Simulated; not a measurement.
# Zn4C4N8, a composed functional: a self-consistent calculation at fixed positions

Program: an electronic-structure code (development build), plane waves with its own PAW datasets. The cell matches entry 2011885 of the Crystallography Open Database, at 1.044 times its volume per atom.

## Input

Lengths are in Å, energies in eV and positions fractional. Keys for the starting density, mixing and convergence are left out.

```yaml
crystal:
  lattice:
    - [0.0, 0.0, 5.5107]
    - [4.465393, -4.465393, 2.75535]
    - [4.465393, 4.465393, -2.75535]
  atoms:
    - { symbol: Zn, position: [0.375, 0.70308, 0.20308] }
    - { symbol: Zn, position: [0.92192, 0.20308, 0.29692] }
    - { symbol: Zn, position: [0.875, 0.29692, 0.79692] }
    - { symbol: Zn, position: [0.82808, 0.79692, 0.70308] }
    - { symbol: C, position: [0.4425, 0.6825, 0.8175] }
    - { symbol: C, position: [0.875, 0.8175, 0.3175] }
    - { symbol: C, position: [0.3075, 0.3175, 0.1825] }
    - { symbol: C, position: [0.375, 0.1825, 0.6825] }
    - { symbol: "N", position: [0.2425, 0.7364, 0.8804] }
    - { symbol: "N", position: [0.0211, 0.8804, 0.2636] }
    - { symbol: "N", position: [0.0985, 0.2636, 0.1196] }
    - { symbol: "N", position: [0.6379, 0.1196, 0.7364] }
    - { symbol: "N", position: [0.5075, 0.3804, 0.2364] }
    - { symbol: "N", position: [0.7289, 0.7636, 0.3804] }
    - { symbol: "N", position: [0.6515, 0.6196, 0.7636] }
    - { symbol: "N", position: [0.1121, 0.2364, 0.6196] }
kpoints:
  mp_grid: { grid: [4, 3, 3], shift: [0.0, 0.0, 0.0] }
magnetization:
  spin_polarized: false
scf:
  occupations: { method: fermi_dirac }
  lower_state_search: "off"
hamiltonian:
  pseudopotentials: { kind: paw }
  xc: { exchange: { b88: 0.46, pbe: 0.54 }, correlation: pbesol }
basis:
  ecutwfc: 420
```

## Result

- Free energy: -17408.5762 eV per cell, -1088.0360 eV per atom (its zero depends on the PAW datasets)
- Energy extrapolated to zero smearing: -17408.5762 eV per cell
- Valence electrons: 104
- k-points at the start of the run: 14
- Spin: not polarised

Electrons near each atom are the smooth valence density's integral over a sphere (radii in Å: Zn 1.40, C 1.06, N 1.02). The spheres may overlap, only waves up to 11 Å⁻¹ are summed, and the values aren't ionic charges.

| Atom | Electrons |
|---|---|
| Zn 1 | 11.56 |
| Zn 2 | 11.56 |
| Zn 3 | 11.56 |
| Zn 4 | 11.56 |
| C 5 | 5.14 |
| C 6 | 5.14 |
| C 7 | 5.14 |
| C 8 | 5.14 |
| N 9 | 5.32 |
| N 10 | 5.32 |
| N 11 | 5.32 |
| N 12 | 5.32 |
| N 13 | 5.32 |
| N 14 | 5.32 |
| N 15 | 5.32 |
| N 16 | 5.32 |

Long-wave Fourier components of the smooth valence density, as its integral over the cell times exp(-iG·r), in electrons:

| h k l | d, Å | Re | Im |
|---|---|---|---|
| 1 0 0 | 4.690 | 10.9 | 10.9 |
| 1 0 -1 | 4.690 | 10.9 | -10.9 |
| 1 1 0 | 4.690 | 10.9 | -10.9 |
| 1 1 -1 | 4.690 | 10.9 | 10.9 |
| 0 1 1 | 4.465 | -7.40 | 0.00 |
| 0 1 -1 | 4.465 | -7.40 | 0.00 |
| 1 0 1 | 3.234 | -19.0 | -9.63 |
| 1 0 -2 | 3.234 | 9.63 | -19.0 |
| 1 1 1 | 3.234 | 9.63 | -19.0 |
| 1 1 -2 | 3.234 | -19.0 | -9.63 |
| 1 2 0 | 3.234 | -19.0 | 9.63 |
| 1 2 -1 | 3.234 | 9.63 | 19.0 |
| 1 -1 0 | 3.234 | 9.63 | 19.0 |
| 1 -1 -1 | 3.234 | -19.0 | 9.63 |

This state isn't known to be the ground state.
